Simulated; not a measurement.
# La2Ge4Si2Ca, a composed functional: a self-consistent calculation at fixed positions

Program: an electronic-structure code (development build), plane waves with its own PAW datasets. The cell is a known structure type with other elements put in, at an estimated volume. It was generated, and needn't be a real material.

## Input

Lengths are in Å, energies in eV and positions fractional. Keys for the starting density, mixing and convergence are left out.

```yaml
crystal:
  lattice:
    - [4.299746, 0.0, 0.0]
    - [2.149873, -10.923793, 0.0]
    - [0.0, 0.0, -4.532248]
  atoms:
    - { symbol: La, position: [0.16537, 0.66926, 0.0] }
    - { symbol: La, position: [0.83463, 0.33074, 0.0] }
    - { symbol: Ge, position: [0.05651, 0.88698, 0.5] }
    - { symbol: Ge, position: [0.94349, 0.11302, 0.5] }
    - { symbol: Ge, position: [0.4433, 0.1134, 0.0] }
    - { symbol: Ge, position: [0.5567, 0.8866, 0.0] }
    - { symbol: Si, position: [0.28647, 0.42706, 0.5] }
    - { symbol: Si, position: [0.71353, 0.57294, 0.5] }
    - { symbol: Ca, position: [0.0, 0.0, 0.0] }
kpoints:
  mp_grid: { grid: [4, 2, 4], shift: [0.5, 0.0, 0.5] }
magnetization:
  spin_polarized: false
scf:
  occupations: { method: fermi_dirac }
  lower_state_search: "off"
hamiltonian:
  pseudopotentials: { kind: paw }
  xc:
    exchange: { pbe: { weight: 1.0, kappa: 1.137, mu: 0.1666 } }
    correlation: pbe
basis:
  ecutwfc: 420
```

## Result

- Free energy: -32544.7220 eV per cell, -3616.0802 eV per atom (its zero depends on the PAW datasets)
- Energy extrapolated to zero smearing: -32544.6590 eV per cell
- Valence electrons: 96
- k-points at the start of the run: 8
- Spin: not polarised

Electrons near each atom are the smooth valence density's integral over a sphere (radii in Å: La 1.40, Ge 1.40, Si 1.40, Ca 1.40). The spheres may overlap, only waves up to 11 Å⁻¹ are summed, and the values aren't ionic charges.

| Atom | Electrons |
|---|---|
| La 1 | 8.17 |
| La 2 | 8.17 |
| Ge 3 | 12.96 |
| Ge 4 | 12.96 |
| Ge 5 | 13.04 |
| Ge 6 | 13.04 |
| Si 7 | 3.06 |
| Si 8 | 3.06 |
| Ca 9 | 9.48 |

Long-wave Fourier components of the smooth valence density, as its integral over the cell times exp(-iG·r), in electrons:

| h k l | d, Å | Re | Im |
|---|---|---|---|
| 0 1 0 | 10.924 | 34.1 | 0.00 |
| 0 2 0 | 5.462 | 10.5 | 0.00 |
| 0 0 1 | 4.532 | 16.4 | 0.00 |
| 1 0 0 | 4.219 | 12.7 | 0.00 |
| 1 1 0 | 4.219 | 12.6 | 0.00 |
| 0 1 1 | 4.186 | 4.91 | 0.00 |
| 0 1 -1 | 4.186 | 4.91 | 0.00 |
| 1 2 0 | 3.703 | -1.70 | 0.00 |
| 1 -1 0 | 3.703 | -1.70 | 0.00 |
| 0 3 0 | 3.641 | -6.32 | 0.00 |
| 0 2 1 | 3.488 | -0.75 | 0.00 |
| 0 2 -1 | 3.488 | -0.75 | 0.00 |
| 1 0 1 | 3.088 | -26.2 | 0.00 |
| 1 0 -1 | 3.088 | -26.2 | 0.00 |

This state isn't known to be the ground state.
